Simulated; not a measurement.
# InNSc3, a composed functional: a self-consistent calculation at fixed positions

Program: an electronic-structure code (development build), plane waves with its own PAW datasets. The cell is strained, with displaced atoms. It was generated, and needn't be a real material.

## Input

Lengths are in Å, energies in eV and positions fractional. Keys for the starting density, mixing and convergence are left out.

```yaml
crystal:
  lattice:
    - [4.533838, -0.005354, 0.005058]
    - [-0.005354, 4.472162, 0.001194]
    - [0.005058, 0.001194, 4.511614]
  atoms:
    - { symbol: In, position: [0.049728, 0.006414, 0.032332] }
    - { symbol: "N", position: [0.53872, 0.528513, 0.501919] }
    - { symbol: Sc, position: [0.515185, 0.521547, 0.076616] }
    - { symbol: Sc, position: [0.039795, 0.489616, 0.523833] }
    - { symbol: Sc, position: [0.535735, 0.022371, 0.560414] }
kpoints:
  mp_grid: { grid: [4, 4, 4], shift: [0.0, 0.0, 0.5] }
magnetization:
  spin_polarized: false
scf:
  occupations: { method: fermi_dirac }
  lower_state_search: "off"
hamiltonian:
  pseudopotentials: { kind: paw }
  xc: { exchange: { b88: 0.2, slater: 0.8 }, correlation: lda }
basis:
  ecutwfc: 420
```

## Result

- Free energy: -12194.6181 eV per cell, -2438.9236 eV per atom (its zero depends on the PAW datasets)
- Energy extrapolated to zero smearing: -12194.5720 eV per cell
- Valence electrons: 51
- k-points at the start of the run: 32
- Spin: not polarised

Electrons near each atom are the smooth valence density's integral over a sphere (radii in Å: In 1.40, N 1.02, Sc 1.40). The spheres may overlap, only waves up to 11 Å⁻¹ are summed, and the values aren't ionic charges.

| Atom | Electrons |
|---|---|
| In 1 | 11.66 |
| N 2 | 4.93 |
| Sc 3 | 9.92 |
| Sc 4 | 9.67 |
| Sc 5 | 9.68 |

Long-wave Fourier components of the smooth valence density, as its integral over the cell times exp(-iG·r), in electrons:

| h k l | d, Å | Re | Im |
|---|---|---|---|
| 1 0 0 | 4.534 | -2.91 | -1.50 |
| 0 0 1 | 4.512 | -3.00 | -1.53 |
| 0 1 0 | 4.472 | -2.46 | -0.23 |
| 1 0 1 | 3.202 | 4.27 | -2.39 |
| 1 0 -1 | 3.194 | 5.28 | -2.56 |
| 1 -1 0 | 3.188 | 5.06 | 0.50 |
| 1 1 0 | 3.180 | 4.57 | -2.19 |
| 0 1 1 | 3.177 | 6.74 | 4.00 |
| 0 1 -1 | 3.175 | 5.23 | -1.76 |
| 1 -1 1 | 2.605 | 17.7 | -10.1 |
| 1 -1 -1 | 2.602 | 19.1 | 3.20 |
| 1 1 1 | 2.602 | 16.3 | -11.4 |
| 1 1 -1 | 2.597 | 20.1 | 1.54 |
| 2 0 0 | 2.267 | 20.0 | -9.75 |

This state isn't known to be the ground state.
